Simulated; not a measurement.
# NiCo2Al9, PBE: a self-consistent calculation at fixed positions

Program: an electronic-structure code (development build), plane waves with its own PAW datasets. The cell is a known structure type with other elements put in, then strained and with its atoms displaced. It was generated, and needn't be a real material.

## Input

Lengths are in Å, energies in eV and positions fractional. Keys for the starting density, mixing and convergence are left out.

```yaml
crystal:
  lattice:
    - [7.680482, 0.004955, 0.00091]
    - [-3.83595, 6.693282, -0.02338]
    - [0.000451, -0.01312, 3.830728]
  atoms:
    - { symbol: Ni, position: [0.001308, 0.996222, 0.009906] }
    - { symbol: Co, position: [0.317174, 0.667699, 0.995844] }
    - { symbol: Co, position: [0.659773, 0.339538, 0.004488] }
    - { symbol: Al, position: [0.494471, 0.007548, 0.997195] }
    - { symbol: Al, position: [0.511188, 0.503156, 0.0027] }
    - { symbol: Al, position: [0.003144, 0.505235, 0.004922] }
    - { symbol: Al, position: [0.205281, 0.42048, 0.497833] }
    - { symbol: Al, position: [0.782507, 0.196197, 0.503228] }
    - { symbol: Al, position: [0.567756, 0.782334, 0.506306] }
    - { symbol: Al, position: [0.793091, 0.584497, 0.531755] }
    - { symbol: Al, position: [0.210319, 0.767648, 0.489997] }
    - { symbol: Al, position: [0.425169, 0.218727, 0.487017] }
kpoints:
  mp_grid: { grid: [3, 3, 5], shift: [0.0, 0.0, 0.0] }
magnetization:
  spin_polarized: false
scf:
  occupations: { method: fermi_dirac }
  lower_state_search: "off"
hamiltonian:
  pseudopotentials: { kind: paw }
  xc: pbe
basis:
  ecutwfc: 420
```

## Result

- Free energy: -20928.9520 eV per cell, -1744.0793 eV per atom (its zero depends on the PAW datasets)
- Energy extrapolated to zero smearing: -20928.8027 eV per cell
- Valence electrons: 79
- k-points at the start of the run: 23
- Spin: not polarised

Electrons near each atom are the smooth valence density's integral over a sphere (radii in Å: Ni 1.38, Co 1.39, Al 1.40). The spheres may overlap, only waves up to 11 Å⁻¹ are summed, and the values aren't ionic charges.

| Atom | Electrons |
|---|---|
| Ni 1 | 16.88 |
| Co 2 | 17.49 |
| Co 3 | 17.46 |
| Al 4 | 2.53 |
| Al 5 | 2.66 |
| Al 6 | 2.71 |
| Al 7 | 2.21 |
| Al 8 | 2.14 |
| Al 9 | 2.22 |
| Al 10 | 2.22 |
| Al 11 | 2.38 |
| Al 12 | 2.22 |

Long-wave Fourier components of the smooth valence density, as its integral over the cell times exp(-iG·r), in electrons:

| h k l | d, Å | Re | Im |
|---|---|---|---|
| 0 1 0 | 6.696 | -3.70 | 0.96 |
| 1 0 0 | 6.666 | -2.16 | -1.27 |
| 1 -1 0 | 6.659 | -3.35 | -2.01 |
| 1 1 0 | 3.861 | 41.5 | 1.96 |
| 1 -2 0 | 3.857 | 41.4 | 2.81 |
| 2 -1 0 | 3.840 | 41.2 | 4.54 |
| 0 0 1 | 3.831 | 40.0 | -0.89 |
| 0 2 0 | 3.348 | 2.05 | 0.76 |
| 0 1 -1 | 3.335 | 1.11 | 1.54 |
| 2 0 0 | 3.333 | 0.35 | -2.56 |
| 2 -2 0 | 3.329 | 2.30 | -3.61 |
| 1 0 -1 | 3.326 | 1.09 | -0.20 |
| 1 -1 1 | 3.326 | -0.12 | -2.93 |
| 1 0 1 | 3.317 | 1.80 | -1.80 |

This state isn't known to be the ground state.
